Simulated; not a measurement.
# Zn2OLaP2, a composed functional: a self-consistent calculation at fixed positions

Program: an electronic-structure code (development build), plane waves with its own PAW datasets. The cell is a crystal's, with a point defect. It was generated, and needn't be a real material.

## Input

Lengths are in Å, energies in eV and positions fractional. Keys for the starting density, mixing and convergence are left out.

```yaml
crystal:
  lattice:
    - [2.627629, 4.463348, 0.027846]
    - [-2.623587, 4.461015, 0.099099]
    - [-0.105505, 0.108523, 7.864976]
  atoms:
    - { symbol: Zn, position: [0.680411, 0.658398, 0.69281] }
    - { symbol: Zn, position: [0.356986, 0.287416, 0.285303] }
    - { symbol: O, position: [0.655752, 0.649023, 0.454053] }
    - { symbol: La, position: [0.00189, 0.993529, 0.008408] }
    - { symbol: P, position: [0.671786, 0.649318, 0.248549] }
    - { symbol: P, position: [0.365164, 0.346612, 0.761585] }
kpoints:
  mp_grid: { grid: [4, 4, 3], shift: [0.5, 0.0, 0.5] }
magnetization:
  spin_polarized: false
scf:
  occupations: { method: gaussian, width: 0.0306 }
  lower_state_search: "off"
hamiltonian:
  pseudopotentials: { kind: paw }
  xc: { exchange: r2scan, correlation: pbesol }
basis:
  ecutwfc: 500
```

## Result

- Free energy: -15027.5761 eV per cell, -2504.5960 eV per atom (its zero depends on the PAW datasets)
- Energy extrapolated to zero smearing: -15027.5753 eV per cell
- Valence electrons: 51
- k-points at the start of the run: 24
- Spin: not polarised

Electrons near each atom are the smooth valence density's integral over a sphere (radii in Å: Zn 1.40, O 0.95, La 1.40, P 1.39). The spheres may overlap, only waves up to 11 Å⁻¹ are summed, and the values aren't ionic charges.

| Atom | Electrons |
|---|---|
| Zn 1 | 11.05 |
| Zn 2 | 10.78 |
| O 3 | 5.84 |
| La 4 | 7.97 |
| P 5 | 5.08 |
| P 6 | 4.07 |

Long-wave Fourier components of the smooth valence density, as its integral over the cell times exp(-iG·r), in electrons:

| h k l | d, Å | Re | Im |
|---|---|---|---|
| 0 0 1 | 7.861 | -2.59 | -2.49 |
| 1 0 0 | 4.527 | -10.7 | 5.86 |
| 0 1 0 | 4.522 | -8.25 | 3.00 |
| 1 1 0 | 4.461 | -8.92 | -4.95 |
| 0 1 1 | 3.985 | -0.10 | -6.84 |
| 1 0 -1 | 3.939 | 20.4 | -7.57 |
| 0 0 2 | 3.930 | -11.3 | 0.20 |
| 1 1 1 | 3.927 | 18.5 | 7.86 |
| 1 0 1 | 3.908 | 1.13 | -3.72 |
| 0 1 -1 | 3.857 | 21.3 | -2.50 |
| 1 1 -1 | 3.834 | 1.61 | 4.43 |
| 0 1 2 | 3.023 | 15.4 | 5.52 |
| 1 1 2 | 2.991 | 6.33 | -4.72 |
| 1 0 -2 | 2.981 | 5.10 | 4.80 |

This state isn't known to be the ground state.
